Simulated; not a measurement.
# FK, a composed functional: a self-consistent calculation at fixed positions

Program: an electronic-structure code (development build), plane waves with its own PAW datasets. The system is an isolated atom, molecule or cluster in a periodic box.

## Input

Lengths are in Å, energies in eV and positions fractional. Keys for the starting density, mixing and convergence are left out.

```yaml
crystal:
  lattice:
    - [10.191264, 0.0, 0.0]
    - [0.0, 10.611626, 0.0]
    - [0.0, 0.0, 10.909603]
  atoms:
    - { symbol: F, position: [0.750712, 0.906964, 0.067413] }
    - { symbol: K, position: [0.688796, 0.767369, 0.844142] }
kpoints:
  mp_grid: { grid: [1, 1, 1], shift: [0.0, 0.0, 0.0] }
magnetization:
  spin_polarized: false
scf:
  occupations: { method: fermi_dirac }
  lower_state_search: "off"
hamiltonian:
  pseudopotentials: { kind: paw }
  xc: { exchange: slater, correlation: pbe }
basis:
  ecutwfc: 420
```

## Result

- Free energy: -2258.9116 eV per cell, -1129.4558 eV per atom (its zero depends on the PAW datasets)
- Energy extrapolated to zero smearing: -2258.9115 eV per cell
- Valence electrons: 16
- k-points at the start of the run: 1
- Spin: not polarised

Electrons near each atom are the smooth valence density's integral over a sphere (radii in Å: F 0.96, K 1.40). The spheres may overlap, only waves up to 11 Å⁻¹ are summed, and the values aren't ionic charges.

| Atom | Electrons |
|---|---|
| F 1 | 6.57 |
| K 2 | 7.76 |

Long-wave Fourier components of the smooth valence density, as its integral over the cell times exp(-iG·r), in electrons:

| h k l | d, Å | Re | Im |
|---|---|---|---|
| 0 0 1 | 10.910 | 11.3 | 3.38 |
| 0 1 0 | 10.612 | 7.20 | 12.0 |
| 1 0 0 | 10.191 | -2.90 | 14.8 |
| 0 1 1 | 7.607 | 1.56 | 6.09 |
| 0 1 -1 | 7.607 | 10.6 | 9.74 |
| 1 0 1 | 7.447 | -4.31 | 8.27 |
| 1 0 -1 | 7.447 | 1.23 | 13.0 |
| 1 1 0 | 7.350 | -11.3 | 4.10 |
| 1 -1 0 | 7.350 | 10.7 | 9.66 |
| 1 1 1 | 6.096 | -3.42 | 0.22 |
| 1 1 -1 | 6.096 | -11.5 | 8.52 |
| 1 -1 1 | 6.096 | 6.76 | 11.0 |
| 1 -1 -1 | 6.096 | 7.60 | 3.68 |
| 0 0 2 | 5.455 | 2.03 | 1.28 |

This state isn't known to be the ground state.
